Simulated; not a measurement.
# Cu4Te6Hf2, PBE: a self-consistent calculation at fixed positions

Program: an electronic-structure code (development build), plane waves with its own PAW datasets. The cell is a crystal's, with a point defect. It was generated, and needn't be a real material.

## Input

Lengths are in Å, energies in eV and positions fractional. Keys for the starting density, mixing and convergence are left out.

```yaml
crystal:
  lattice:
    - [-0.01241, 4.094196, 0.022577]
    - [10.329487, -2.077998, 0.047702]
    - [0.877997, -0.042627, -7.328366]
  atoms:
    - { symbol: Cu, position: [0.937568, 0.904574, 0.156771] }
    - { symbol: Cu, position: [0.061839, 0.103691, 0.836672] }
    - { symbol: Te, position: [0.402218, 0.827415, 0.390887] }
    - { symbol: Hf, position: [0.559544, 0.167732, 0.644279] }
    - { symbol: Te, position: [0.282946, 0.483458, 0.787441] }
    - { symbol: Te, position: [0.744657, 0.525435, 0.207555] }
    - { symbol: Cu, position: [0.309899, 0.576588, 0.443126] }
    - { symbol: Cu, position: [0.732945, 0.422917, 0.580917] }
    - { symbol: Te, position: [0.932621, 0.831318, 0.828257] }
    - { symbol: Te, position: [0.057328, 0.175288, 0.19709] }
    - { symbol: Hf, position: [0.395525, 0.698029, 0.058543] }
    - { symbol: Te, position: [0.663559, 0.288605, 0.931391] }
kpoints:
  mp_grid: { grid: [5, 2, 3], shift: [0.0, 0.0, 0.5] }
magnetization:
  spin_polarized: false
scf:
  occupations: { method: fermi_dirac }
  lower_state_search: "off"
hamiltonian:
  pseudopotentials: { kind: paw }
  xc: pbe
basis:
  ecutwfc: 420
```

## Result

- Free energy: -99821.8306 eV per cell, -8318.4859 eV per atom (its zero depends on the PAW datasets)
- Energy extrapolated to zero smearing: -99821.7247 eV per cell
- Valence electrons: 224
- k-points at the start of the run: 16
- Spin: not polarised

Electrons near each atom are the smooth valence density's integral over a sphere (radii in Å: Cu 1.40, Te 1.40, Hf 1.40). The spheres may overlap, only waves up to 11 Å⁻¹ are summed, and the values aren't ionic charges.

| Atom | Electrons |
|---|---|
| Cu 1 | 18.39 |
| Cu 2 | 18.61 |
| Te 3 | 14.13 |
| Hf 4 | 23.99 |
| Te 5 | 14.19 |
| Te 6 | 14.21 |
| Cu 7 | 18.51 |
| Cu 8 | 18.53 |
| Te 9 | 14.15 |
| Te 10 | 14.05 |
| Hf 11 | 23.90 |
| Te 12 | 14.21 |

Long-wave Fourier components of the smooth valence density, as the integral over the cell of the density times exp(-iG·r), in electrons:

| h k l | d, Å | Re | Im |
|---|---|---|---|
| 0 1 0 | 10.257 | -10.8 | 0.41 |
| 0 0 1 | 7.333 | 14.8 | 9.12 |
| 0 1 1 | 6.313 | 63.1 | 16.5 |
| 0 1 -1 | 5.669 | -21.9 | 8.80 |
| 0 2 0 | 5.128 | -6.93 | -16.9 |
| 0 2 1 | 4.446 | -20.1 | -2.29 |
| 1 -1 0 | 4.018 | 6.79 | 6.05 |
| 1 0 0 | 4.011 | -9.36 | 0.33 |
| 0 2 -1 | 3.995 | -28.1 | -0.02 |
| 0 0 2 | 3.667 | -8.52 | -14.8 |
| 0 1 2 | 3.583 | -36.4 | 19.0 |
| 1 -1 -1 | 3.574 | 13.6 | 18.3 |
| 1 0 1 | 3.536 | 20.9 | -6.96 |
| 1 -2 0 | 3.520 | 59.5 | -15.3 |

This state isn't known to be the ground state.
